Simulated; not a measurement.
# Cr2Au2O6, revPBE0: a self-consistent calculation at fixed positions

Program: an electronic-structure code (development build), plane waves with its own PAW datasets. The cell is a known structure type with other elements put in, at an estimated volume. It was generated, and needn't be a real material.

## Input

Lengths are in Å, energies in eV and positions fractional. Keys for the starting density, mixing and convergence are left out.

```yaml
crystal:
  lattice:
    - [2.666296, 4.618158, 0.0]
    - [-2.666296, 4.618158, 0.0]
    - [-2.666296, 1.539383, 4.888328]
  atoms:
    - { symbol: Cr, position: [0.35412, 0.29176, 0.06236] }
    - { symbol: Cr, position: [0.64588, 0.70824, 0.93764] }
    - { symbol: Au, position: [0.14523, 0.70954, 0.43569] }
    - { symbol: Au, position: [0.85477, 0.29046, 0.56431] }
    - { symbol: O, position: [0.55162, 0.17986, 0.75906] }
    - { symbol: O, position: [0.26852, 0.79256, 0.75906] }
    - { symbol: O, position: [0.93892, 0.50946, 0.75906] }
    - { symbol: O, position: [0.44838, 0.82014, 0.24094] }
    - { symbol: O, position: [0.73148, 0.20744, 0.24094] }
    - { symbol: O, position: [0.06108, 0.49054, 0.24094] }
kpoints:
  mp_grid: { grid: [3, 3, 2], shift: [0, 0, 0] }
magnetization:
  spin_polarized: false
scf:
  occupations: { method: fermi_dirac }
hamiltonian:
  pseudopotentials: { kind: paw }
  xc: revpbe0
basis:
  ecutwfc: 420
```

## Result

The hybrid ran on the mesh above. Its free energy and density were then corrected to a 4×5×4 mesh, by adding the change that a revPBE run showed between the two meshes.

- Free energy: -36467.3738 eV per cell, -3646.7374 eV per atom (its zero depends on the PAW datasets)
- Valence electrons: 102
- k-points at the start of the run: 10
- Spin: not polarised

Electrons near each atom are the smooth valence density's integral over a sphere (radii in Å: Cr 1.40, Au 1.40, O 0.95). The spheres may overlap, only waves up to 11 Å⁻¹ are summed, and the values aren't ionic charges.

| Atom | Electrons |
|---|---|
| Cr 1 | 13.42 |
| Cr 2 | 13.42 |
| Au 3 | 17.84 |
| Au 4 | 17.84 |
| O 5 | 5.62 |
| O 6 | 5.62 |
| O 7 | 5.62 |
| O 8 | 5.62 |
| O 9 | 5.62 |
| O 10 | 5.62 |

Long-wave Fourier components of the smooth valence density, as its integral over the cell times exp(-iG·r), in electrons:

| h k l | d, Å | Re | Im |
|---|---|---|---|
| 0 0 1 | 4.888 | -5.16 | 0.00 |
| 0 1 1 | 4.405 | 3.14 | 0.00 |
| 1 1 0 | 4.405 | 3.13 | 0.00 |
| 1 0 0 | 4.405 | 3.16 | 0.00 |
| 0 1 0 | 3.908 | -15.6 | 0.00 |
| 1 0 -1 | 3.908 | -15.6 | 0.00 |
| 1 1 1 | 3.908 | -15.6 | 0.00 |
| 0 1 2 | 2.871 | -32.6 | 0.00 |
| 1 1 -1 | 2.871 | -32.5 | 0.00 |
| 1 0 1 | 2.871 | -32.5 | 0.00 |
| 1 2 1 | 2.666 | 26.0 | 0.00 |
| 1 -1 -1 | 2.666 | 25.9 | 0.00 |
| 2 1 0 | 2.666 | 25.9 | 0.00 |
| 1 1 2 | 2.476 | 0.02 | 0.00 |

This state isn't known to be the ground state.
